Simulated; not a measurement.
# Au4I4, a composed functional: a self-consistent calculation at fixed positions

Program: an electronic-structure code (development build), plane waves with its own PAW datasets. The cell is strained, with displaced atoms. It was generated, and needn't be a real material.

## Input

Lengths are in Å, energies in eV and positions fractional. Keys for the starting density, mixing and convergence are left out.

```yaml
crystal:
  lattice:
    - [4.416022, -0.002183, 0.030493]
    - [-0.002183, 4.487444, 0.015271]
    - [0.096247, 0.048201, 13.591326]
  atoms:
    - { symbol: Au, position: [0.991629, 0.001238, 0.002886] }
    - { symbol: Au, position: [0.490208, 0.997821, 0.503792] }
    - { symbol: Au, position: [0.488846, 0.508538, 0.005232] }
    - { symbol: Au, position: [0.030035, 0.504347, 0.498408] }
    - { symbol: I, position: [0.269151, 0.259237, 0.153721] }
    - { symbol: I, position: [0.233106, 0.248419, 0.653118] }
    - { symbol: I, position: [0.74751, 0.760509, 0.35266] }
    - { symbol: I, position: [0.735553, 0.749238, 0.845534] }
kpoints:
  mp_grid: { grid: [4, 4, 2], shift: [0.0, 0.0, 0.5] }
magnetization:
  spin_polarized: false
scf:
  occupations: { method: fermi_dirac }
  lower_state_search: "off"
hamiltonian:
  pseudopotentials: { kind: paw }
  xc: { exchange: r2scan, correlation: pbe }
basis:
  ecutwfc: 500
```

## Result

- Free energy: -82757.5234 eV per cell, -10344.6904 eV per atom (its zero depends on the PAW datasets)
- Energy extrapolated to zero smearing: -82757.5234 eV per cell
- Valence electrons: 144
- k-points at the start of the run: 16
- Spin: not polarised

Electrons near each atom are the smooth valence density's integral over a sphere (radii in Å: Au 1.40, I 1.40). The spheres may overlap, only waves up to 11 Å⁻¹ are summed, and the values aren't ionic charges.

| Atom | Electrons |
|---|---|
| Au 1 | 17.75 |
| Au 2 | 17.86 |
| Au 3 | 17.87 |
| Au 4 | 17.84 |
| I 5 | 15.17 |
| I 6 | 15.18 |
| I 7 | 15.16 |
| I 8 | 15.11 |

Long-wave Fourier components of the smooth valence density, as its integral over the cell times exp(-iG·r), in electrons:

| h k l | d, Å | Re | Im |
|---|---|---|---|
| 0 0 1 | 13.590 | -0.66 | -0.29 |
| 0 0 2 | 6.795 | 48.3 | -1.92 |
| 0 0 3 | 4.530 | -0.63 | -3.24 |
| 0 1 0 | 4.487 | 0.20 | 1.30 |
| 1 0 0 | 4.416 | -1.78 | -3.87 |
| 0 1 1 | 4.270 | -1.35 | 0.39 |
| 0 1 -1 | 4.252 | -0.66 | -1.02 |
| 1 0 1 | 4.217 | -2.24 | 4.25 |
| 1 0 -1 | 4.182 | -1.58 | 1.67 |
| 0 1 2 | 3.757 | -44.6 | 2.62 |
| 0 1 -2 | 3.733 | 44.6 | 1.19 |
| 1 0 2 | 3.727 | -44.1 | -2.71 |
| 1 0 -2 | 3.679 | 44.4 | -3.28 |
| 0 0 4 | 3.397 | 16.9 | -2.22 |

This state isn't known to be the ground state.
